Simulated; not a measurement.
# Cs8Cd4Cl15, r2SCAN: a self-consistent calculation at fixed positions

Program: an electronic-structure code (development build), plane waves with its own PAW datasets. The cell is a crystal's, with a point defect. It was generated, and needn't be a real material.

## Input

Lengths are in Å, energies in eV and positions fractional. Keys for the starting density, mixing and convergence are left out.

```yaml
crystal:
  lattice:
    - [5.143879, 10.346746, 0.005933]
    - [10.298412, -0.005327, 0.005321]
    - [2.569003, 2.583395, -8.306414]
  atoms:
    - { symbol: Cs, position: [0.173866, 0.087065, 0.283882] }
    - { symbol: Cs, position: [0.181809, 0.594282, 0.277464] }
    - { symbol: Cs, position: [0.675229, 0.334474, 0.282669] }
    - { symbol: Cs, position: [0.680268, 0.836724, 0.288273] }
    - { symbol: Cs, position: [0.321491, 0.161964, 0.710188] }
    - { symbol: Cs, position: [0.319944, 0.665528, 0.717178] }
    - { symbol: Cs, position: [0.821832, 0.415486, 0.711799] }
    - { symbol: Cs, position: [0.825486, 0.916316, 0.711518] }
    - { symbol: Cd, position: [0.000313, 4.9e-05, 0.999796] }
    - { symbol: Cd, position: [0.997206, 0.506715, 0.998353] }
    - { symbol: Cd, position: [0.499414, 0.253898, 0.001781] }
    - { symbol: Cd, position: [0.501926, 0.752849, 0.000545] }
    - { symbol: Cl, position: [0.077554, 0.038353, 0.701256] }
    - { symbol: Cl, position: [0.578763, 0.281363, 0.701334] }
    - { symbol: Cl, position: [0.572073, 0.783711, 0.701531] }
    - { symbol: Cl, position: [0.428218, 0.212843, 0.294565] }
    - { symbol: Cl, position: [0.423703, 0.712971, 0.301367] }
    - { symbol: Cl, position: [0.933604, 0.462636, 0.289584] }
    - { symbol: Cl, position: [0.921227, 0.96389, 0.30328] }
    - { symbol: Cl, position: [0.252813, 0.371752, 0.002931] }
    - { symbol: Cl, position: [0.244701, 0.881675, 0.002831] }
    - { symbol: Cl, position: [0.746519, 0.132394, 0.99816] }
    - { symbol: Cl, position: [0.748582, 0.624294, 0.000245] }
    - { symbol: Cl, position: [0.999506, 0.251804, 0.000118] }
    - { symbol: Cl, position: [0.999038, 0.750449, 0.000937] }
    - { symbol: Cl, position: [0.504219, 0.993078, 0.000216] }
    - { symbol: Cl, position: [0.499195, 0.491227, 0.000164] }
kpoints:
  mp_grid: { grid: [2, 2, 2], shift: [0.0, 0.5, 0.5] }
magnetization:
  spin_polarized: false
scf:
  occupations: { method: fermi_dirac, width: 0.1413 }
  lower_state_search: "off"
hamiltonian:
  pseudopotentials: { kind: paw }
  xc: r2scan
basis:
  ecutwfc: 500
```

## Result

- Free energy: -94862.2691 eV per cell, -3513.4174 eV per atom (its zero depends on the PAW datasets)
- Energy extrapolated to zero smearing: -94862.1734 eV per cell
- Valence electrons: 257
- k-points at the start of the run: 4
- Spin: not polarised

Electrons near each atom are the smooth valence density's integral over a sphere (radii in Å: Cs 1.40, Cd 1.40, Cl 1.28). The spheres may overlap, only waves up to 11 Å⁻¹ are summed, and the values aren't ionic charges.

| Atom | Electrons |
|---|---|
| Cs 1 | 6.69 |
| Cs 2 | 6.68 |
| Cs 3 | 6.69 |
| Cs 4 | 6.69 |
| Cs 5 | 6.68 |
| Cs 6 | 6.68 |
| Cs 7 | 6.68 |
| Cs 8 | 6.69 |
| Cd 9 | 18.73 |
| Cd 10 | 18.75 |
| Cd 11 | 18.80 |
| Cd 12 | 18.72 |
| Cl 13 | 6.26 |
| Cl 14 | 6.26 |
| Cl 15 | 6.26 |
| Cl 16 | 6.27 |
| Cl 17 | 6.25 |
| Cl 18 | 6.28 |
| Cl 19 | 6.25 |
| Cl 20 | 6.28 |
| Cl 21 | 6.29 |
| Cl 22 | 6.29 |
| Cl 23 | 6.29 |
| Cl 24 | 6.28 |
| Cl 25 | 6.29 |
| Cl 26 | 6.29 |
| Cl 27 | 6.31 |

Long-wave Fourier components of the smooth valence density, as its integral over the cell times exp(-iG·r), in electrons:

| h k l | d, Å | Re | Im |
|---|---|---|---|
| 1 0 0 | 9.883 | -5.76 | 3.41 |
| 0 1 0 | 9.137 | 6.86 | -1.22 |
| 1 1 0 | 8.513 | 5.67 | -3.37 |
| 0 0 1 | 8.309 | 100 | -6.74 |
| 1 1 1 | 7.570 | 3.20 | 6.20 |
| 1 0 1 | 7.560 | -1.17 | -5.59 |
| 0 1 1 | 6.614 | -1.81 | 6.18 |
| 0 1 -1 | 5.767 | -4.20 | -5.05 |
| 1 -1 0 | 5.714 | 5.73 | -2.84 |
| 1 0 -1 | 5.594 | 4.54 | 3.83 |
| 2 1 1 | 5.545 | 3.86 | 3.36 |
| 2 1 0 | 5.264 | 1.40 | -6.11 |
| 1 1 -1 | 5.056 | -6.08 | -2.25 |
| 2 0 0 | 4.942 | 62.2 | 3.63 |

This state isn't known to be the ground state.
